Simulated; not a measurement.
# Sr2S2Cu2F2, r2SCAN +U: a self-consistent calculation at fixed positions

Program: an electronic-structure code (development build), plane waves with its own PAW datasets. The cell matches entry 1528746 of the Crystallography Open Database, at 0.973 times its volume per atom.

## Input

Lengths are in Å, energies in eV and positions fractional. Keys for the starting density, mixing and convergence are left out.

```yaml
crystal:
  lattice:
    - [3.92036812, 0.0, 0.0]
    - [0.0, 3.92036812, 0.0]
    - [0.0, 0.0, 8.58100797]
  atoms:
    - { symbol: Sr, position: [0.25, 0.25, 0.1677] }
    - { symbol: Sr, position: [0.75, 0.75, 0.8323] }
    - { symbol: S, position: [0.25, 0.25, 0.6648] }
    - { symbol: S, position: [0.75, 0.75, 0.3352] }
    - { symbol: Cu, position: [0.25, 0.75, 0.0] }
    - { symbol: Cu, position: [0.75, 0.25, 0.0] }
    - { symbol: F, position: [0.25, 0.75, 0.5] }
    - { symbol: F, position: [0.75, 0.25, 0.5] }
kpoints:
  mp_grid: { grid: [5, 5, 2], shift: [0.0, 0.0, 0.0] }
magnetization:
  spin_polarized: true
scf:
  occupations: { method: fermi_dirac }
hamiltonian:
  pseudopotentials: { kind: paw }
  xc: r2scan
  hubbard:
    projectors: all-electron-ortho-atomic
    sites: [{ species: Cu, l: d, u_eff: 2.35 }]
basis:
  ecutwfc: 500
```

## Result

- Free energy: -23794.2649 eV per cell, -2974.2831 eV per atom (its zero depends on the PAW datasets)
- Energy extrapolated to zero smearing: -23794.1921 eV per cell
- Valence electrons: 84
- k-points at the start of the run: 12
- Spin: collinear
- Total spin moment of the cell: about 3.7 μB

Electrons near each atom are the smooth valence density's integral over a sphere (radii in Å: Sr 1.40, S 1.32, Cu 1.40, F 0.96). The spheres may overlap, only waves up to 11 Å⁻¹ are summed, and the values aren't ionic charges. The spin moments are the program's own, from other spheres that don't overlap.

| Atom | Electrons | Spin moment, μB |
|---|---|---|
| Sr 1 | 8.43 | 0.03 |
| Sr 2 | 8.43 | 0.03 |
| S 3 | 4.95 | 0.87 |
| S 4 | 4.95 | 0.87 |
| Cu 5 | 18.92 | 0.08 |
| Cu 6 | 18.92 | 0.08 |
| F 7 | 6.57 | 0.45 |
| F 8 | 6.57 | 0.45 |

Long-wave Fourier components of the smooth valence density, as its integral over the cell times exp(-iG·r), in electrons:

| h k l | d, Å | Re | Im |
|---|---|---|---|
| 0 0 1 | 8.581 | 26.2 | 0.00 |
| 0 0 2 | 4.290 | 35.1 | 0.00 |
| 0 1 1 | 3.566 | -3.93 | 0.00 |
| 0 1 -1 | 3.566 | 3.93 | 0.00 |
| 1 0 1 | 3.566 | -3.93 | 0.00 |
| 1 0 -1 | 3.566 | 3.93 | 0.00 |
| 0 1 2 | 2.894 | -11.7 | 0.00 |
| 0 1 -2 | 2.894 | 11.7 | 0.00 |
| 1 0 2 | 2.894 | -11.7 | 0.00 |
| 1 0 -2 | 2.894 | 11.7 | 0.00 |
| 0 0 3 | 2.860 | 13.9 | 0.00 |
| 1 1 0 | 2.772 | 25.9 | 0.00 |
| 1 -1 0 | 2.772 | -25.9 | 0.00 |
| 1 1 1 | 2.638 | 15.3 | 0.00 |

This state isn't known to be the ground state.
